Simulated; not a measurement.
# LuAs, HSE06 with spin-orbit coupling: a self-consistent calculation at fixed positions

Program: an electronic-structure code (development build), plane waves with its own PAW datasets. The cell is a known structure type with other elements put in, then strained and with its atoms displaced. It was generated, and needn't be a real material.

## Input

Lengths are in Å, energies in eV and positions fractional. Keys for the starting density, mixing and convergence are left out.

```yaml
crystal:
  lattice:
    - [-0.022016, 2.843889, 2.852866]
    - [2.775277, 0.003159, 2.82769]
    - [2.817212, 2.860649, -0.038776]
  atoms:
    - { symbol: Lu, position: [0.006644, 0.030023, 0.978865] }
    - { symbol: As, position: [0.510786, 0.500422, 0.520163] }
kpoints:
  mp_grid: { grid: [3, 3, 3], shift: [0, 0, 0] }
magnetization:
  noncollinear: true
  spin_orbit: true
scf:
  occupations: { method: gaussian, width: 0.1158 }
hamiltonian:
  pseudopotentials: { kind: paw_fr }
  xc: hse06
basis:
  ecutwfc: 420
```

## Result

The hybrid ran on the mesh above. Its free energy and density were then corrected to a 6×6×5 mesh, by adding the change that a PBE run showed between the two meshes.

- Free energy: -19593.2619 eV per cell, -9796.6309 eV per atom (its zero depends on the PAW datasets)
- Valence electrons: 40
- k-points at the start of the run: 14
- Spin: spinor wavefunctions, with every site's spin moment under 0.01 μB

Electrons near each atom are the smooth valence density's integral over a sphere (radii in Å: Lu 1.40, As 1.40). The spheres may overlap, only waves up to 11 Å⁻¹ are summed, and the values aren't ionic charges.

| Atom | Electrons |
|---|---|
| Lu 1 | 22.83 |
| As 2 | 14.36 |

Long-wave Fourier components of the smooth valence density, as its integral over the cell times exp(-iG·r), in electrons:

| h k l | d, Å | Re | Im |
|---|---|---|---|
| 0 0 1 | 3.316 | 7.21 | 3.78 |
| 1 0 0 | 3.290 | 7.28 | -0.02 |
| 1 1 1 | 3.256 | 7.36 | 0.36 |
| 0 1 0 | 3.251 | 6.92 | -3.35 |
| 1 1 0 | 2.859 | 26.0 | -4.49 |
| 1 0 1 | 2.851 | 26.2 | -0.40 |
| 0 1 1 | 2.807 | 26.0 | -2.17 |
| 1 0 -1 | 2.026 | 19.7 | -1.78 |
| 0 1 -1 | 2.023 | 19.2 | -3.13 |
| 2 1 1 | 2.014 | 19.4 | -3.63 |
| 1 1 2 | 2.007 | 19.3 | -1.82 |
| 1 -1 0 | 1.993 | 19.4 | 1.37 |
| 1 2 1 | 1.981 | 18.8 | -4.91 |
| 1 1 -1 | 1.735 | 3.98 | -4.15 |

This state isn't known to be the ground state.
